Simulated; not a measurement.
# Ni2C, PBE: a self-consistent calculation at fixed positions

Program: an electronic-structure code (development build), plane waves with its own PAW datasets. The cell is a known structure type with other elements put in, at an estimated volume. It was generated, and needn't be a real material.

## Input

Lengths are in Å, energies in eV and positions fractional. Keys for the starting density, mixing and convergence are left out.

```yaml
crystal:
  lattice:
    - [0.0, 2.34622452, 2.34622452]
    - [2.34622452, 0.0, 2.34622452]
    - [2.34622452, 2.34622452, 0.0]
  atoms:
    - { symbol: Ni, position: [0.25, 0.25, 0.25] }
    - { symbol: Ni, position: [0.75, 0.75, 0.75] }
    - { symbol: C, position: [0.0, 0.0, 0.0] }
kpoints:
  mp_grid: { grid: [7, 7, 7], shift: [0.0, 0.0, 0.0] }
magnetization:
  spin_polarized: true
  magnetic_field: 111.69
scf:
  occupations: { method: gaussian, width: 0.0376 }
hamiltonian:
  pseudopotentials: { kind: paw }
  xc: pbe
basis:
  ecutwfc: 420
```

## Result

- Free energy: -11929.1972 eV per cell, -3976.3991 eV per atom (its zero depends on the PAW datasets)
- Energy extrapolated to zero smearing: -11929.1966 eV per cell
- Valence electrons: 40
- k-points at the start of the run: 20
- Spin: collinear
- Total spin moment of the cell: about 0.1 μB

Electrons near each atom are the smooth valence density's integral over a sphere (radii in Å: Ni 1.38, C 1.06). The spheres may overlap, only waves up to 11 Å⁻¹ are summed, and the values aren't ionic charges. The spin moments are the program's own, from other spheres that don't overlap.

| Atom | Electrons | Spin moment, μB |
|---|---|---|
| Ni 1 | 18.48 | 0.04 |
| Ni 2 | 18.48 | 0.04 |
| C 3 | 3.90 | 0.01 |

Long-wave Fourier components of the smooth valence density, as its integral over the cell times exp(-iG·r), in electrons:

| h k l | d, Å | Re | Im |
|---|---|---|---|
| 0 0 1 | 2.709 | 2.03 | 0.00 |
| 0 1 0 | 2.709 | 2.03 | 0.00 |
| 1 0 0 | 2.709 | 2.03 | 0.00 |
| 1 1 1 | 2.709 | 2.03 | 0.00 |
| 0 1 1 | 2.346 | -22.0 | 0.00 |
| 1 0 1 | 2.346 | -22.0 | 0.00 |
| 1 1 0 | 2.346 | -22.0 | 0.00 |
| 1 2 1 | 1.659 | 18.2 | 0.00 |
| 2 1 1 | 1.659 | 18.2 | 0.00 |
| 0 1 -1 | 1.659 | 18.2 | 0.00 |
| 1 0 -1 | 1.659 | 18.2 | 0.00 |
| 1 1 2 | 1.659 | 18.2 | 0.00 |
| 1 -1 0 | 1.659 | 18.2 | 0.00 |
| 0 1 2 | 1.415 | 0.28 | 0.00 |

This state isn't known to be the ground state.
